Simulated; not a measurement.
# LiBa2OsO6, PBE: a self-consistent calculation at fixed positions

Program: an electronic-structure code (development build), plane waves with its own PAW datasets. The cell matches entry 1535156 of the Crystallography Open Database, at 1.019 times its volume per atom.

## Input

Lengths are in Å, energies in eV and positions fractional. Keys for the starting density, mixing and convergence are left out.

```yaml
crystal:
  lattice:
    - [0.0, 4.077611, 4.077611]
    - [4.077611, 0.0, 4.077611]
    - [4.077611, 4.077611, 0.0]
  atoms:
    - { symbol: Li, position: [0.5, 0.5, 0.5] }
    - { symbol: Ba, position: [0.25, 0.25, 0.25] }
    - { symbol: Ba, position: [0.75, 0.75, 0.75] }
    - { symbol: Os, position: [0.0, 0.0, 0.0] }
    - { symbol: O, position: [0.767, 0.233, 0.233] }
    - { symbol: O, position: [0.233, 0.767, 0.233] }
    - { symbol: O, position: [0.233, 0.767, 0.767] }
    - { symbol: O, position: [0.767, 0.233, 0.767] }
    - { symbol: O, position: [0.233, 0.233, 0.767] }
    - { symbol: O, position: [0.767, 0.767, 0.233] }
kpoints:
  mp_grid: { grid: [4, 4, 4], shift: [0.0, 0.0, 0.0] }
magnetization:
  spin_polarized: false
scf:
  occupations: { method: fermi_dirac }
  lower_state_search: "off"
hamiltonian:
  pseudopotentials: { kind: paw }
  xc: pbe
basis:
  ecutwfc: 420
```

## Result

- Free energy: -26898.8454 eV per cell, -2689.8845 eV per atom (its zero depends on the PAW datasets)
- Energy extrapolated to zero smearing: -26898.7682 eV per cell
- Valence electrons: 75
- k-points at the start of the run: 8
- Spin: not polarised

Electrons near each atom are the smooth valence density's integral over a sphere (radii in Å: Li 1.40, Ba 1.40, Os 1.40, O 0.95). The spheres may overlap, only waves up to 11 Å⁻¹ are summed, and the values aren't ionic charges.

| Atom | Electrons |
|---|---|
| Li 1 | 3.01 |
| Ba 2 | 7.39 |
| Ba 3 | 7.39 |
| Os 4 | 16.02 |
| O 5 | 5.69 |
| O 6 | 5.69 |
| O 7 | 5.69 |
| O 8 | 5.69 |
| O 9 | 5.69 |
| O 10 | 5.69 |

Long-wave Fourier components of the smooth valence density, as its integral over the cell times exp(-iG·r), in electrons:

| h k l | d, Å | Re | Im |
|---|---|---|---|
| 0 0 1 | 4.708 | 13.2 | 0.00 |
| 0 1 0 | 4.708 | 13.2 | 0.00 |
| 1 0 0 | 4.708 | 13.2 | 0.00 |
| 1 1 1 | 4.708 | 13.2 | 0.00 |
| 0 1 1 | 4.078 | 13.3 | 0.00 |
| 1 0 1 | 4.078 | 13.3 | 0.00 |
| 1 1 0 | 4.078 | 13.3 | 0.00 |
| 0 1 -1 | 2.883 | 8.23 | 0.00 |
| 1 0 -1 | 2.883 | 8.23 | 0.00 |
| 1 1 2 | 2.883 | 8.23 | 0.00 |
| 1 2 1 | 2.883 | 8.23 | 0.00 |
| 1 -1 0 | 2.883 | 8.23 | 0.00 |
| 2 1 1 | 2.883 | 8.23 | 0.00 |
| 0 1 2 | 2.459 | 4.53 | 0.00 |

This state isn't known to be the ground state.
